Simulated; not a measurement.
# GdH2, PBE0: a self-consistent calculation at fixed positions

Program: an electronic-structure code (development build), plane waves with its own PAW datasets. The cell matches entry 9009015 of the Crystallography Open Database, at 1.037 times its volume per atom.

## Input

Lengths are in Å, energies in eV and positions fractional. Keys for the starting density, mixing and convergence are left out.

```yaml
crystal:
  lattice:
    - [0.0, 2.683924, 2.683924]
    - [2.683924, 0.0, 2.683924]
    - [2.683924, 2.683924, 0.0]
  atoms:
    - { symbol: Gd, position: [0.0, 0.0, 0.0] }
    - { symbol: H, position: [0.25, 0.25, 0.25] }
    - { symbol: H, position: [0.75, 0.75, 0.75] }
kpoints:
  mp_grid: { grid: [4, 4, 4], shift: [0, 0, 0] }
magnetization:
  spin_polarized: false
scf:
  occupations: { method: fermi_dirac }
hamiltonian:
  pseudopotentials: { kind: paw }
  xc: pbe0
basis:
  ecutwfc: 420
```

## Result

The hybrid ran on the mesh above. Its free energy and density were then corrected to a 6×6×6 mesh, by adding the change that a PBE run showed between the two meshes.

- Free energy: -9357.5075 eV per cell, -3119.1692 eV per atom (its zero depends on the PAW datasets)
- Valence electrons: 20
- Spin: not polarised

Electrons near each atom are the smooth valence density's integral over a sphere (radii in Å: Gd 1.40, H 0.66). The spheres may overlap, only waves up to 11 Å⁻¹ are summed, and the values aren't ionic charges.

| Atom | Electrons |
|---|---|
| Gd 1 | 15.91 |
| H 2 | 0.69 |
| H 3 | 0.69 |

Long-wave Fourier components of the smooth valence density, as its integral over the cell times exp(-iG·r), in electrons:

| h k l | d, Å | Re | Im |
|---|---|---|---|
| 0 1 0 | 3.099 | 11.0 | 0.00 |
| 1 0 0 | 3.099 | 11.0 | 0.00 |
| 0 0 1 | 3.099 | 11.0 | 0.00 |
| 1 1 1 | 3.099 | 11.0 | 0.00 |
| 0 1 1 | 2.684 | 8.14 | 0.00 |
| 1 0 1 | 2.684 | 8.14 | 0.00 |
| 1 1 0 | 2.684 | 8.14 | 0.00 |
| 1 -1 0 | 1.898 | 7.11 | 0.00 |
| 0 1 -1 | 1.898 | 7.09 | 0.00 |
| 1 0 -1 | 1.898 | 7.09 | 0.00 |
| 1 1 2 | 1.898 | 7.09 | 0.00 |
| 1 2 1 | 1.898 | 7.11 | 0.00 |
| 2 1 1 | 1.898 | 7.11 | 0.00 |
| 0 2 1 | 1.619 | 4.50 | 0.00 |

A later search on this cell and these settings reached a lower state, so the state above isn't the ground state.
